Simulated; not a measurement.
# Sr2O3CoNLi3, PBE: a self-consistent calculation at fixed positions

Program: an electronic-structure code (development build), plane waves with its own PAW datasets. The cell is a stack of two films. It was generated, and needn't be a real material.

## Input

Lengths are in Å, energies in eV and positions fractional. Keys for the starting density, mixing and convergence are left out.

```yaml
crystal:
  lattice:
    - [3.630799, -0.015314, -0.02007]
    - [-0.027267, -3.72089, -0.024346]
    - [-0.080801, 0.096453, 14.735161]
  atoms:
    - { symbol: Sr, position: [0.186116, 0.328529, 0.51754] }
    - { symbol: Sr, position: [0.215754, 0.349757, 0.195398] }
    - { symbol: O, position: [0.767285, 0.874681, 0.465823] }
    - { symbol: O, position: [0.619805, 0.861971, 0.238896] }
    - { symbol: Co, position: [0.688172, 0.821264, 0.335736] }
    - { symbol: O, position: [0.189243, 0.345311, 0.355394] }
    - { symbol: "N", position: [0.844476, 0.774856, 0.928794] }
    - { symbol: Li, position: [0.905813, 0.241793, 0.952549] }
    - { symbol: Li, position: [0.868335, 0.731221, 0.778692] }
    - { symbol: Li, position: [0.382449, 0.763441, 0.856485] }
kpoints:
  mp_grid: { grid: [5, 5, 2], shift: [0.5, 0.5, 0.5] }
magnetization:
  spin_polarized: false
scf:
  occupations: { method: fermi_dirac }
  lower_state_search: "off"
hamiltonian:
  pseudopotentials: { kind: paw }
  xc: pbe
basis:
  ecutwfc: 420
```

## Result

- Free energy: -14912.8982 eV per cell, -1491.2898 eV per atom (its zero depends on the PAW datasets)
- Energy extrapolated to zero smearing: -14912.7210 eV per cell
- Valence electrons: 69
- k-points at the start of the run: 25
- Spin: not polarised

Electrons near each atom are the smooth valence density's integral over a sphere (radii in Å: Sr 1.40, O 0.95, Co 1.39, N 1.02, Li 1.40). The spheres may overlap, only waves up to 11 Å⁻¹ are summed, and the values aren't ionic charges.

| Atom | Electrons |
|---|---|
| Sr 1 | 8.09 |
| Sr 2 | 8.13 |
| O 3 | 5.59 |
| O 4 | 6.05 |
| Co 5 | 18.11 |
| O 6 | 5.47 |
| N 7 | 4.58 |
| Li 8 | 3.42 |
| Li 9 | 2.60 |
| Li 10 | 2.98 |

Long-wave Fourier components of the smooth valence density, as its integral over the cell times exp(-iG·r), in electrons:

| h k l | d, Å | Re | Im |
|---|---|---|---|
| 0 0 1 | 14.733 | -14.4 | -26.1 |
| 0 0 2 | 7.367 | -5.40 | 23.2 |
| 0 0 3 | 4.911 | 0.89 | 10.5 |
| 0 1 0 | 3.721 | 4.51 | 11.9 |
| 0 0 4 | 3.683 | 2.22 | -1.58 |
| 1 0 0 | 3.631 | 0.88 | 10.2 |
| 0 1 -1 | 3.619 | -5.63 | 3.53 |
| 0 1 1 | 3.596 | 1.16 | -3.90 |
| 1 0 -1 | 3.534 | -2.84 | -8.48 |
| 1 0 1 | 3.516 | 6.61 | 5.73 |
| 0 1 -2 | 3.339 | 14.1 | -14.1 |
| 0 1 2 | 3.304 | -16.7 | -1.26 |
| 1 0 -2 | 3.271 | 23.0 | -0.98 |
| 1 0 2 | 3.242 | -5.63 | -3.68 |

This state isn't known to be the ground state.
